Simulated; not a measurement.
# YbSb2, PBE: a self-consistent calculation at fixed positions

Program: an electronic-structure code (development build), plane waves with its own PAW datasets. The cell is a known structure type with other elements put in, at an estimated volume. It was generated, and needn't be a real material.

## Input

Lengths are in Å, energies in eV and positions fractional. Keys for the starting density, mixing and convergence are left out.

```yaml
crystal:
  lattice:
    - [0.0, 3.198029, 3.198029]
    - [3.198029, 0.0, 3.198029]
    - [3.198029, 3.198029, 0.0]
  atoms:
    - { symbol: Yb, position: [0.0, 0.0, 0.0] }
    - { symbol: Sb, position: [0.25, 0.25, 0.25] }
    - { symbol: Sb, position: [0.75, 0.75, 0.75] }
kpoints:
  mp_grid: { grid: [5, 5, 5], shift: [0.0, 0.0, 0.0] }
magnetization:
  spin_polarized: false
scf:
  occupations: { method: fermi_dirac, width: 0.1045 }
  lower_state_search: "off"
hamiltonian:
  pseudopotentials: { kind: paw }
  xc: pbe
basis:
  ecutwfc: 420
```

## Result

- Free energy: -26762.6996 eV per cell, -8920.8999 eV per atom (its zero depends on the PAW datasets)
- Energy extrapolated to zero smearing: -26762.6632 eV per cell
- Valence electrons: 54
- k-points at the start of the run: 10
- Spin: not polarised

Electrons near each atom are the smooth valence density's integral over a sphere (radii in Å: Yb 1.40, Sb 1.40). The spheres may overlap, only waves up to 11 Å⁻¹ are summed, and the values aren't ionic charges.

| Atom | Electrons |
|---|---|
| Yb 1 | 22.69 |
| Sb 2 | 13.41 |
| Sb 3 | 13.41 |

Long-wave Fourier components of the smooth valence density, as its integral over the cell times exp(-iG·r), in electrons:

| h k l | d, Å | Re | Im |
|---|---|---|---|
| 0 0 1 | 3.693 | 18.4 | 0.00 |
| 0 1 0 | 3.693 | 18.4 | 0.00 |
| 1 0 0 | 3.693 | 18.4 | 0.00 |
| 1 1 1 | 3.693 | 18.4 | 0.00 |
| 0 1 1 | 3.198 | -1.64 | 0.00 |
| 1 0 1 | 3.198 | -1.64 | 0.00 |
| 1 1 0 | 3.198 | -1.64 | 0.00 |
| 0 1 -1 | 2.261 | 26.8 | 0.00 |
| 1 0 -1 | 2.261 | 26.8 | 0.00 |
| 1 1 2 | 2.261 | 26.8 | 0.00 |
| 1 2 1 | 2.261 | 26.8 | 0.00 |
| 1 -1 0 | 2.261 | 26.8 | 0.00 |
| 2 1 1 | 2.261 | 26.8 | 0.00 |
| 1 1 -1 | 1.929 | 11.3 | 0.00 |

This state isn't known to be the ground state.
